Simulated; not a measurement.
# P2Sr2Ag2, PBEsol with spin-orbit coupling: a self-consistent calculation at fixed positions

Program: an electronic-structure code (development build), plane waves with its own PAW datasets. The cell is a known structure type with other elements put in, at an estimated volume, with no exact symmetry. It was generated, and needn't be a real material.

## Input

Lengths are in Å, energies in eV and positions fractional. Keys for the starting density, mixing and convergence are left out.

```yaml
crystal:
  lattice:
    - [4.38035971, -0.03825094, -0.12715336]
    - [-2.22330573, 3.76396829, -0.03721053]
    - [-0.23735003, -0.2172373, 8.30942824]
  atoms:
    - { symbol: P, position: [0.3739, 0.684876, 0.237432] }
    - { symbol: P, position: [0.64667, 0.373185, 0.747188] }
    - { symbol: Sr, position: [0.012783, 0.977931, 0.023045] }
    - { symbol: Sr, position: [0.991937, 0.035164, 0.488186] }
    - { symbol: Ag, position: [0.358216, 0.696128, 0.734729] }
    - { symbol: Ag, position: [0.594707, 0.326478, 0.236657] }
kpoints:
  mp_grid: { grid: [5, 5, 2], shift: [0.0, 0.0, 0.0] }
magnetization:
  noncollinear: true
  spin_orbit: true
scf:
  occupations: { method: cold, width: 0.1338 }
hamiltonian:
  pseudopotentials: { kind: paw_fr }
  xc: pbesol
basis:
  ecutwfc: 420
```

## Result

- Free energy: -23518.4951 eV per cell, -3919.7492 eV per atom (its zero depends on the PAW datasets)
- Energy extrapolated to zero smearing: -23518.4938 eV per cell
- Valence electrons: 68
- k-points at the start of the run: 26
- Spin: spinor wavefunctions, with every site's spin moment under 0.01 μB

Electrons near each atom are the smooth valence density's integral over a sphere (radii in Å: P 1.39, Sr 1.40, Ag 1.40). The spheres may overlap, only waves up to 11 Å⁻¹ are summed, and the values aren't ionic charges.

| Atom | Electrons |
|---|---|
| P 1 | 4.77 |
| P 2 | 4.54 |
| Sr 3 | 8.12 |
| Sr 4 | 8.06 |
| Ag 5 | 18.24 |
| Ag 6 | 18.40 |

Long-wave Fourier components of the smooth valence density, as the integral over the cell of the density times exp(-iG·r), in electrons:

| h k l | d, Å | Re | Im |
|---|---|---|---|
| 0 0 1 | 8.290 | -0.01 | -1.87 |
| 0 0 2 | 4.145 | -23.5 | -6.92 |
| 1 -1 0 | 3.809 | 0.73 | -1.90 |
| 1 0 0 | 3.744 | -13.0 | -3.12 |
| 0 1 0 | 3.740 | -3.01 | 0.93 |
| 1 0 -1 | 3.515 | -15.1 | -1.01 |
| 1 -1 -1 | 3.492 | 21.5 | 1.57 |
| 0 1 -1 | 3.480 | 21.2 | -0.04 |
| 1 -1 1 | 3.431 | -20.3 | -10.9 |
| 0 1 1 | 3.343 | -21.1 | -0.23 |
| 1 0 1 | 3.318 | 14.3 | 2.59 |
| 1 0 -2 | 2.891 | 29.2 | -0.44 |
| 0 1 -2 | 2.854 | 18.6 | -2.56 |
| 1 -1 -2 | 2.838 | 16.8 | 1.10 |

This state isn't known to be the ground state.
